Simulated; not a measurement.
# Lu, PBE: a self-consistent calculation at fixed positions

Program: an electronic-structure code (development build), plane waves with its own PAW datasets. The system is an isolated atom, molecule or cluster in a periodic box.

## Input

Lengths are in Å, energies in eV and positions fractional. Keys for the starting density, mixing and convergence are left out.

```yaml
crystal:
  lattice:
    - [5.792945, 0.0, 0.0]
    - [0.0, 8.838116, 0.0]
    - [0.0, 0.0, 5.378724]
  atoms:
    - { symbol: Lu, position: [0.164796, 0.74568, 0.899431] }
kpoints:
  mp_grid: { grid: [1, 1, 1], shift: [0.0, 0.0, 0.0] }
magnetization:
  spin_polarized: false
scf:
  occupations: { method: fermi_dirac }
  lower_state_search: "off"
hamiltonian:
  pseudopotentials: { kind: paw }
  xc: pbe
basis:
  ecutwfc: 420
```

## Result

- Free energy: -14729.6475 eV per cell, -14729.6475 eV per atom (its zero depends on the PAW datasets)
- Energy extrapolated to zero smearing: -14729.5354 eV per cell
- Valence electrons: 25
- k-points at the start of the run: 1
- Spin: not polarised

Electrons near each atom are the smooth valence density's integral over a sphere (radii in Å: Lu 1.40). The spheres may overlap, only waves up to 11 Å⁻¹ are summed, and the values aren't ionic charges.

| Atom | Electrons |
|---|---|
| Lu 1 | 22.62 |

Long-wave Fourier components of the smooth valence density, as its integral over the cell times exp(-iG·r), in electrons:

| h k l | d, Å | Re | Im |
|---|---|---|---|
| 0 1 0 | 8.838 | -0.64 | 23.5 |
| 1 0 0 | 5.793 | 11.1 | -18.7 |
| 0 0 1 | 5.379 | 17.2 | 12.6 |
| 1 1 0 | 4.845 | 17.6 | 11.1 |
| 1 -1 0 | 4.845 | -18.2 | -10.1 |
| 0 1 1 | 4.595 | -12.5 | 16.2 |
| 0 1 -1 | 4.595 | 11.6 | 16.8 |
| 0 2 0 | 4.419 | -20.5 | -1.11 |
| 1 0 1 | 3.942 | 17.8 | -7.58 |
| 1 0 -1 | 3.942 | -1.86 | -19.2 |
| 1 1 1 | 3.600 | 6.85 | 17.3 |
| 1 1 -1 | 3.600 | 18.6 | -1.29 |
| 1 -1 1 | 3.600 | -7.78 | -16.9 |
| 1 -1 -1 | 3.600 | -18.5 | 2.30 |

This state isn't known to be the ground state.
